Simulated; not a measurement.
# O2Cu2Cs2, PBE: a self-consistent calculation at fixed positions

Program: an electronic-structure code (development build), plane waves with its own PAW datasets. The cell is strained, with displaced atoms. It was generated, and needn't be a real material.

## Input

Lengths are in Å, energies in eV and positions fractional. Keys for the starting density, mixing and convergence are left out.

```yaml
crystal:
  lattice:
    - [5.970231, -0.055596, -0.019257]
    - [3.03336, -5.162848, -0.032805]
    - [0.016603, -0.023027, -5.000267]
  atoms:
    - { symbol: O, position: [0.839505, 0.273637, 0.74627] }
    - { symbol: O, position: [0.186884, 0.717427, 0.240758] }
    - { symbol: Cu, position: [0.96041, 0.016172, 0.020429] }
    - { symbol: Cu, position: [0.023071, 0.983821, 0.519922] }
    - { symbol: Cs, position: [0.33134, 0.364805, 0.729607] }
    - { symbol: Cs, position: [0.675506, 0.640792, 0.235475] }
kpoints:
  mp_grid: { grid: [4, 4, 4], shift: [0.5, 0.5, 0.5] }
magnetization:
  spin_polarized: false
scf:
  occupations: { method: fermi_dirac }
  lower_state_search: "off"
hamiltonian:
  pseudopotentials: { kind: paw }
  xc: pbe
basis:
  ecutwfc: 420
```

## Result

- Free energy: -25727.0815 eV per cell, -4287.8469 eV per atom (its zero depends on the PAW datasets)
- Energy extrapolated to zero smearing: -25727.0813 eV per cell
- Valence electrons: 68
- k-points at the start of the run: 32
- Spin: not polarised

Electrons near each atom are the smooth valence density's integral over a sphere (radii in Å: O 0.95, Cu 1.40, Cs 1.40). The spheres may overlap, only waves up to 11 Å⁻¹ are summed, and the values aren't ionic charges.

| Atom | Electrons |
|---|---|
| O 1 | 5.60 |
| O 2 | 5.57 |
| Cu 3 | 18.87 |
| Cu 4 | 18.83 |
| Cs 5 | 6.72 |
| Cs 6 | 6.72 |

Long-wave Fourier components of the smooth valence density, as the integral over the cell of the density times exp(-iG·r), in electrons:

| h k l | d, Å | Re | Im |
|---|---|---|---|
| 1 1 0 | 5.203 | 38.7 | 1.49 |
| 0 1 0 | 5.134 | 24.3 | 0.08 |
| 1 0 0 | 5.119 | 33.2 | 1.44 |
| 0 0 1 | 5.000 | -0.02 | -0.09 |
| 1 1 1 | 3.624 | -1.14 | 2.29 |
| 0 1 1 | 3.598 | 15.8 | -1.92 |
| 1 1 -1 | 3.587 | 1.08 | 2.42 |
| 1 0 1 | 3.579 | -1.06 | 7.04 |
| 1 0 -1 | 3.575 | 0.69 | 5.88 |
| 0 1 -1 | 3.566 | -15.5 | -2.17 |
| 1 2 0 | 2.994 | 28.0 | 1.37 |
| 2 1 0 | 2.985 | 41.4 | 1.41 |
| 1 -1 0 | 2.946 | 24.6 | 2.36 |
| 2 2 0 | 2.602 | 25.3 | 2.77 |

This state isn't known to be the ground state.
